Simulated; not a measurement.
# Yb4Fe2H2, PBE: a self-consistent calculation at fixed positions

Program: an electronic-structure code (development build), plane waves with its own PAW datasets. The cell is a known structure type with other elements put in, at an estimated volume. It was generated, and needn't be a real material.

## Input

Lengths are in Å, energies in eV and positions fractional. Keys for the starting density, mixing and convergence are left out.

```yaml
crystal:
  lattice:
    - [3.85643601, 0.0, 0.0]
    - [1.92821851, -7.82556043, 0.0]
    - [0.0, 0.0, -4.84558747]
  atoms:
    - { symbol: Yb, position: [0.074, 0.852, 0.718] }
    - { symbol: Yb, position: [0.926, 0.148, 0.218] }
    - { symbol: Yb, position: [0.294, 0.412, 0.736] }
    - { symbol: Yb, position: [0.706, 0.588, 0.236] }
    - { symbol: Fe, position: [0.678, 0.644, 0.75] }
    - { symbol: Fe, position: [0.322, 0.356, 0.25] }
    - { symbol: H, position: [0.523, 0.954, 0.542] }
    - { symbol: H, position: [0.477, 0.046, 0.042] }
kpoints:
  mp_grid: { grid: [5, 3, 4], shift: [0.0, 0.5, 0.0] }
magnetization:
  spin_polarized: true
scf:
  occupations: { method: fermi_dirac }
hamiltonian:
  pseudopotentials: { kind: paw }
  xc: pbe
basis:
  ecutwfc: 420
```

## Result

- Free energy: -64168.3723 eV per cell, -8021.0465 eV per atom (its zero depends on the PAW datasets)
- Energy extrapolated to zero smearing: -64168.1458 eV per cell
- Valence electrons: 130
- k-points at the start of the run: 24
- Spin: collinear
- Total spin moment of the cell: about 4.0 μB

Electrons near each atom are the smooth valence density's integral over a sphere (radii in Å: Yb 1.40, Fe 1.40, H 0.66). The spheres may overlap, only waves up to 11 Å⁻¹ are summed, and the values aren't ionic charges. The spin moments are the program's own, from other spheres that don't overlap.

| Atom | Electrons | Spin moment, μB |
|---|---|---|
| Yb 1 | 22.21 | 0.25 |
| Yb 2 | 22.21 | 0.25 |
| Yb 3 | 22.38 | 0.37 |
| Yb 4 | 22.38 | 0.37 |
| Fe 5 | 16.04 | 1.50 |
| Fe 6 | 16.04 | 1.50 |
| H 7 | 0.60 | 0.02 |
| H 8 | 0.60 | 0.02 |

Long-wave Fourier components of the smooth valence density, as its integral over the cell times exp(-iG·r), in electrons:

| h k l | d, Å | Re | Im |
|---|---|---|---|
| 0 1 0 | 7.826 | -28.4 | 0.00 |
| 0 1 1 | 4.120 | -31.2 | -4.82 |
| 0 1 -1 | 4.120 | 31.2 | -4.82 |
| 0 2 0 | 3.913 | 1.41 | 0.00 |
| 1 0 0 | 3.744 | 9.82 | 0.00 |
| 1 1 0 | 3.744 | 9.82 | 0.00 |
| 1 2 0 | 3.101 | 51.9 | 0.00 |
| 1 -1 0 | 3.101 | 51.9 | 0.00 |
| 0 2 1 | 3.044 | -38.2 | -9.72 |
| 0 2 -1 | 3.044 | 38.2 | -9.72 |
| 1 0 1 | 2.963 | 25.0 | 5.47 |
| 1 0 -1 | 2.963 | -25.0 | 5.47 |
| 1 1 1 | 2.963 | -25.0 | -5.47 |
| 1 1 -1 | 2.963 | 25.0 | -5.47 |

This state isn't known to be the ground state.
